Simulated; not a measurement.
# Pr2Pd2K2O6, PBE: a self-consistent calculation at fixed positions

Program: an electronic-structure code (development build), plane waves with its own PAW datasets. The cell is strained, with displaced atoms. It was generated, and needn't be a real material.

## Input

Lengths are in Å, energies in eV and positions fractional. Keys for the starting density, mixing and convergence are left out.

```yaml
crystal:
  lattice:
    - [-0.082501, 4.234604, 0.019803]
    - [6.622345, -2.255533, 0.067076]
    - [1.834129, -0.075938, -6.926781]
  atoms:
    - { symbol: Pr, position: [0.67101, 0.286627, 0.91668] }
    - { symbol: Pr, position: [0.304186, 0.716412, 0.065017] }
    - { symbol: Pd, position: [0.984753, 0.016787, 0.217969] }
    - { symbol: Pd, position: [0.950189, 0.990292, 0.764597] }
    - { symbol: K, position: [0.37857, 0.777513, 0.536748] }
    - { symbol: K, position: [0.644196, 0.278676, 0.411399] }
    - { symbol: O, position: [0.816397, 0.706396, 0.862709] }
    - { symbol: O, position: [0.151169, 0.317125, 0.145298] }
    - { symbol: O, position: [0.472679, 0.974853, 0.82501] }
    - { symbol: O, position: [0.505855, 0.971359, 0.200946] }
    - { symbol: O, position: [0.198331, 0.320592, 0.729855] }
    - { symbol: O, position: [0.863873, 0.683949, 0.267713] }
kpoints:
  mp_grid: { grid: [5, 3, 3], shift: [0.0, 0.5, 0.5] }
magnetization:
  spin_polarized: false
scf:
  occupations: { method: fermi_dirac }
  lower_state_search: "off"
hamiltonian:
  pseudopotentials: { kind: paw }
  xc: pbe
basis:
  ecutwfc: 420
```

## Result

- Free energy: -34300.0516 eV per cell, -2858.3376 eV per atom (its zero depends on the PAW datasets)
- Energy extrapolated to zero smearing: -34299.6370 eV per cell
- Valence electrons: 116
- k-points at the start of the run: 23
- Spin: not polarised

Electrons near each atom are the smooth valence density's integral over a sphere (radii in Å: Pr 1.40, Pd 1.40, K 1.40, O 0.95). The spheres may overlap, only waves up to 11 Å⁻¹ are summed, and the values aren't ionic charges.

| Atom | Electrons |
|---|---|
| Pr 1 | 10.39 |
| Pr 2 | 10.64 |
| Pd 3 | 17.66 |
| Pd 4 | 17.73 |
| K 5 | 7.93 |
| K 6 | 7.89 |
| O 7 | 5.69 |
| O 8 | 5.64 |
| O 9 | 5.73 |
| O 10 | 5.73 |
| O 11 | 5.56 |
| O 12 | 5.57 |

Long-wave Fourier components of the smooth valence density, as its integral over the cell times exp(-iG·r), in electrons:

| h k l | d, Å | Re | Im |
|---|---|---|---|
| 0 0 1 | 6.947 | 19.9 | -1.56 |
| 0 1 0 | 6.378 | 30.1 | 1.65 |
| 0 1 1 | 5.402 | 5.65 | 1.72 |
| 0 1 -1 | 4.214 | 0.99 | -0.59 |
| 1 -1 0 | 4.061 | 7.90 | 5.39 |
| 1 0 0 | 3.973 | 12.4 | 4.44 |
| 1 -1 -1 | 3.649 | 2.27 | -2.02 |
| 1 0 1 | 3.552 | 2.33 | -2.02 |
| 0 0 2 | 3.474 | -27.0 | 1.92 |
| 0 1 2 | 3.422 | -21.2 | 0.91 |
| 1 -1 1 | 3.379 | 0.18 | 4.68 |
| 1 0 -1 | 3.355 | 6.68 | 2.43 |
| 0 2 1 | 3.211 | -5.59 | -1.34 |
| 0 2 0 | 3.189 | -1.53 | 7.11 |

This state isn't known to be the ground state.
